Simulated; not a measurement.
# I2Cd2O8H2, PBE: a self-consistent calculation at fixed positions

Program: an electronic-structure code (development build), plane waves with its own PAW datasets. The cell is a known structure type with other elements put in, then strained and with its atoms displaced. It was generated, and needn't be a real material.

## Input

Lengths are in Å, energies in eV and positions fractional. Keys for the starting density, mixing and convergence are left out.

```yaml
crystal:
  lattice:
    - [4.872196, 0.017978, -0.013381]
    - [2.414495, -5.780362, -0.015019]
    - [0.020301, -0.009374, -6.529259]
  atoms:
    - { symbol: I, position: [0.7644, 0.389531, 0.64321] }
    - { symbol: I, position: [0.15552, 0.608573, 0.14165] }
    - { symbol: Cd, position: [0.477734, 0.004927, 0.906025] }
    - { symbol: Cd, position: [0.462374, 0.98708, 0.408645] }
    - { symbol: O, position: [0.690477, 0.132959, 0.633438] }
    - { symbol: O, position: [0.820036, 0.905434, 0.147222] }
    - { symbol: O, position: [0.054334, 0.325744, 0.426479] }
    - { symbol: O, position: [0.360695, 0.689344, 0.929182] }
    - { symbol: O, position: [0.572706, 0.316364, 0.440823] }
    - { symbol: O, position: [0.88152, 0.682677, 0.918182] }
    - { symbol: O, position: [0.206075, 0.179675, 0.148731] }
    - { symbol: O, position: [0.383092, 0.816509, 0.638549] }
    - { symbol: H, position: [0.035253, 0.327721, 0.149306] }
    - { symbol: H, position: [0.353735, 0.683271, 0.652834] }
kpoints:
  mp_grid: { grid: [4, 3, 3], shift: [0.5, 0.0, 0.0] }
magnetization:
  spin_polarized: false
scf:
  occupations: { method: fermi_dirac }
  lower_state_search: "off"
hamiltonian:
  pseudopotentials: { kind: paw }
  xc: pbe
basis:
  ecutwfc: 420
```

## Result

- Free energy: -36082.1097 eV per cell, -2577.2935 eV per atom (its zero depends on the PAW datasets)
- Energy extrapolated to zero smearing: -36082.0386 eV per cell
- Valence electrons: 124
- k-points at the start of the run: 18
- Spin: not polarised

Electrons near each atom are the smooth valence density's integral over a sphere (radii in Å: I 1.40, Cd 1.40, O 0.95, H 0.66). The spheres may overlap, only waves up to 11 Å⁻¹ are summed, and the values aren't ionic charges.

| Atom | Electrons |
|---|---|
| I 1 | 16.14 |
| I 2 | 15.58 |
| Cd 3 | 18.86 |
| Cd 4 | 18.96 |
| O 5 | 5.82 |
| O 6 | 5.64 |
| O 7 | 5.66 |
| O 8 | 5.68 |
| O 9 | 5.79 |
| O 10 | 5.66 |
| O 11 | 5.83 |
| O 12 | 5.94 |
| H 13 | 1.05 |
| H 14 | 1.26 |

Long-wave Fourier components of the smooth valence density, as its integral over the cell times exp(-iG·r), in electrons:

| h k l | d, Å | Re | Im |
|---|---|---|---|
| 0 0 1 | 6.529 | -0.90 | 0.43 |
| 0 1 0 | 5.789 | 16.4 | 0.14 |
| 1 0 0 | 4.503 | -24.8 | -3.61 |
| 1 1 0 | 4.479 | -23.6 | -3.85 |
| 0 1 1 | 4.338 | 2.20 | 22.5 |
| 0 1 -1 | 4.325 | -1.26 | 24.2 |
| 1 0 1 | 3.714 | -8.12 | -26.1 |
| 1 1 1 | 3.705 | 5.85 | 28.0 |
| 1 0 -1 | 3.699 | 27.7 | -1.38 |
| 1 1 -1 | 3.682 | -25.0 | 5.95 |
| 0 0 2 | 3.265 | 13.8 | 0.67 |
| 1 -1 0 | 3.036 | -45.0 | -2.85 |
| 1 2 0 | 3.014 | -41.1 | -3.86 |
| 0 2 0 | 2.895 | 13.3 | 1.49 |

This state isn't known to be the ground state.
